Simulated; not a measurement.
# Ru2Pd2Si4, a composed functional: a self-consistent calculation at fixed positions

Program: an electronic-structure code (development build), plane waves with its own PAW datasets. The cell is a known structure type with other elements put in, at an estimated volume. It was generated, and needn't be a real material.

## Input

Lengths are in Å, energies in eV and positions fractional. Keys for the starting density, mixing and convergence are left out.

```yaml
crystal:
  lattice:
    - [3.87438714, 0.0, 0.0]
    - [1.93719357, -7.55270495, 0.0]
    - [0.0, 0.0, -3.82920964]
  atoms:
    - { symbol: Ru, position: [0.107, 0.786, 0.75] }
    - { symbol: Ru, position: [0.893, 0.214, 0.25] }
    - { symbol: Pd, position: [0.316, 0.368, 0.75] }
    - { symbol: Pd, position: [0.684, 0.632, 0.25] }
    - { symbol: Si, position: [0.749, 0.502, 0.75] }
    - { symbol: Si, position: [0.251, 0.498, 0.25] }
    - { symbol: Si, position: [0.457, 0.086, 0.75] }
    - { symbol: Si, position: [0.543, 0.914, 0.25] }
kpoints:
  mp_grid: { grid: [5, 3, 5], shift: [0.5, 0.5, 0.0] }
magnetization:
  spin_polarized: false
scf:
  occupations: { method: fermi_dirac }
  lower_state_search: "off"
hamiltonian:
  pseudopotentials: { kind: paw }
  xc:
    exchange: { pbe: { weight: 1.0, kappa: 0.615, mu: 0.178 } }
    correlation: pbesol
basis:
  ecutwfc: 420
```

## Result

- Free energy: -28116.7775 eV per cell, -3514.5972 eV per atom (its zero depends on the PAW datasets)
- Energy extrapolated to zero smearing: -28116.6911 eV per cell
- Valence electrons: 84
- k-points at the start of the run: 24
- Spin: not polarised

Electrons near each atom are the smooth valence density's integral over a sphere (radii in Å: Ru 1.40, Pd 1.40, Si 1.40). The spheres may overlap, only waves up to 11 Å⁻¹ are summed, and the values aren't ionic charges.

| Atom | Electrons |
|---|---|
| Ru 1 | 14.94 |
| Ru 2 | 14.94 |
| Pd 3 | 18.47 |
| Pd 4 | 18.47 |
| Si 5 | 4.82 |
| Si 6 | 4.82 |
| Si 7 | 3.86 |
| Si 8 | 3.86 |

Long-wave Fourier components of the smooth valence density, as its integral over the cell times exp(-iG·r), in electrons:

| h k l | d, Å | Re | Im |
|---|---|---|---|
| 0 1 0 | 7.553 | -16.8 | 0.00 |
| 0 2 0 | 3.776 | -17.9 | 0.00 |
| 1 0 0 | 3.753 | 3.74 | 0.00 |
| 1 1 0 | 3.753 | 3.74 | 0.00 |
| 0 1 1 | 3.415 | -0.78 | 0.00 |
| 0 1 -1 | 3.415 | 0.78 | 0.00 |
| 1 2 0 | 3.071 | 12.3 | 0.00 |
| 1 -1 0 | 3.071 | 12.3 | 0.00 |
| 0 2 1 | 2.689 | -27.3 | 0.00 |
| 0 2 -1 | 2.689 | 27.3 | 0.00 |
| 1 0 1 | 2.680 | 28.9 | 0.00 |
| 1 0 -1 | 2.680 | -28.9 | 0.00 |
| 1 1 1 | 2.680 | -28.9 | 0.00 |
| 1 1 -1 | 2.680 | 28.9 | 0.00 |

This state isn't known to be the ground state.
